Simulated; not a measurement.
# Au4I4, PBE: a self-consistent calculation at fixed positions

Program: an electronic-structure code (development build), plane waves with its own PAW datasets. The cell matches entry 9008986 of the Crystallography Open Database, at 0.983 times its volume per atom.

## Input

Lengths are in Å, energies in eV and positions fractional. Keys for the starting density, mixing and convergence are left out.

```yaml
crystal:
  lattice:
    - [4.325289, 0.0, 0.0]
    - [0.0, 4.325289, 0.0]
    - [0.0, 0.0, 13.652006]
  atoms:
    - { symbol: Au, position: [0.0, 0.0, 0.0] }
    - { symbol: Au, position: [0.5, 0.0, 0.5] }
    - { symbol: Au, position: [0.5, 0.5, 0.0] }
    - { symbol: Au, position: [0.0, 0.5, 0.5] }
    - { symbol: I, position: [0.25, 0.25, 0.153] }
    - { symbol: I, position: [0.25, 0.25, 0.653] }
    - { symbol: I, position: [0.75, 0.75, 0.347] }
    - { symbol: I, position: [0.75, 0.75, 0.847] }
kpoints:
  mp_grid: { grid: [4, 4, 2], shift: [0.0, 0.0, 0.0] }
magnetization:
  spin_polarized: false
scf:
  occupations: { method: fermi_dirac }
  lower_state_search: "off"
hamiltonian:
  pseudopotentials: { kind: paw }
  xc: pbe
basis:
  ecutwfc: 420
```

## Result

- Free energy: -82649.2252 eV per cell, -10331.1532 eV per atom (its zero depends on the PAW datasets)
- Energy extrapolated to zero smearing: -82649.2251 eV per cell
- Valence electrons: 144
- k-points at the start of the run: 12
- Spin: not polarised

Electrons near each atom are the smooth valence density's integral over a sphere (radii in Å: Au 1.40, I 1.40). The spheres may overlap, only waves up to 11 Å⁻¹ are summed, and the values aren't ionic charges.

| Atom | Electrons |
|---|---|
| Au 1 | 17.85 |
| Au 2 | 17.85 |
| Au 3 | 17.85 |
| Au 4 | 17.85 |
| I 5 | 15.15 |
| I 6 | 15.15 |
| I 7 | 15.15 |
| I 8 | 15.15 |

Long-wave Fourier components of the smooth valence density, as its integral over the cell times exp(-iG·r), in electrons:

| h k l | d, Å | Re | Im |
|---|---|---|---|
| 0 0 2 | 6.826 | 47.8 | 0.00 |
| 0 1 2 | 3.654 | -43.8 | 0.00 |
| 0 1 -2 | 3.654 | 43.8 | 0.00 |
| 1 0 2 | 3.654 | -43.8 | 0.00 |
| 1 0 -2 | 3.654 | 43.8 | 0.00 |
| 0 0 4 | 3.413 | 17.6 | 0.00 |
| 1 1 0 | 3.058 | -40.7 | 0.00 |
| 1 -1 0 | 3.058 | 40.7 | 0.00 |
| 1 1 1 | 2.985 | 46.5 | 0.00 |
| 1 1 -1 | 2.985 | 46.5 | 0.00 |
| 1 -1 1 | 2.985 | 46.5 | 0.00 |
| 1 -1 -1 | 2.985 | 46.5 | 0.00 |
| 1 1 2 | 2.791 | 13.0 | 0.00 |
| 1 1 -2 | 2.791 | 13.0 | 0.00 |

This state isn't known to be the ground state.
